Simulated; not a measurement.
# Tl3Nd, PBE: a self-consistent calculation at fixed positions

Program: an electronic-structure code (development build), plane waves with its own PAW datasets. The cell is a crystal's, with a point defect. It was generated, and needn't be a real material.

## Input

Lengths are in Å, energies in eV and positions fractional. Keys for the starting density, mixing and convergence are left out.

```yaml
crystal:
  lattice:
    - [4.739601, -0.036168, 0.071949]
    - [-0.036168, 4.62042, 0.084311]
    - [0.071949, 0.084311, 4.722911]
  atoms:
    - { symbol: Tl, position: [0.01351, 0.015157, 0.990042] }
    - { symbol: Tl, position: [0.98141, 0.511191, 0.507573] }
    - { symbol: Tl, position: [0.506902, 0.97446, 0.516244] }
    - { symbol: Nd, position: [0.49873, 0.528631, 0.975581] }
kpoints:
  mp_grid: { grid: [4, 4, 4], shift: [0.5, 0.0, 0.0] }
magnetization:
  spin_polarized: false
scf:
  occupations: { method: fermi_dirac }
  lower_state_search: "off"
hamiltonian:
  pseudopotentials: { kind: paw }
  xc: pbe
basis:
  ecutwfc: 420
```

## Result

- Free energy: -41662.5808 eV per cell, -10415.6452 eV per atom (its zero depends on the PAW datasets)
- Energy extrapolated to zero smearing: -41662.2735 eV per cell
- Valence electrons: 53
- k-points at the start of the run: 32
- Spin: not polarised

Electrons near each atom are the smooth valence density's integral over a sphere (radii in Å: Tl 1.40, Nd 1.40). The spheres may overlap, only waves up to 11 Å⁻¹ are summed, and the values aren't ionic charges.

| Atom | Electrons |
|---|---|
| Tl 1 | 11.37 |
| Tl 2 | 11.37 |
| Tl 3 | 11.39 |
| Nd 4 | 11.59 |

Long-wave Fourier components of the smooth valence density, as its integral over the cell times exp(-iG·r), in electrons:

| h k l | d, Å | Re | Im |
|---|---|---|---|
| 1 0 0 | 4.737 | -0.21 | 0.66 |
| 0 0 1 | 4.719 | 0.03 | 3.61 |
| 0 1 0 | 4.618 | -0.05 | 3.07 |
| 1 0 1 | 3.396 | 0.35 | -3.08 |
| 0 1 1 | 3.362 | 0.29 | -1.43 |
| 1 -1 0 | 3.334 | -0.19 | 1.60 |
| 1 0 -1 | 3.293 | 0.47 | -0.83 |
| 1 1 0 | 3.280 | -0.56 | -3.86 |
| 0 1 -1 | 3.242 | 0.98 | -0.92 |
| 1 1 1 | 2.755 | 24.5 | -0.75 |
| 1 -1 -1 | 2.729 | 24.0 | 0.68 |
| 1 -1 1 | 2.717 | 23.4 | 1.35 |
| 1 1 -1 | 2.636 | 22.4 | -1.30 |
| 2 0 0 | 2.369 | 19.5 | -0.06 |

This state isn't known to be the ground state.
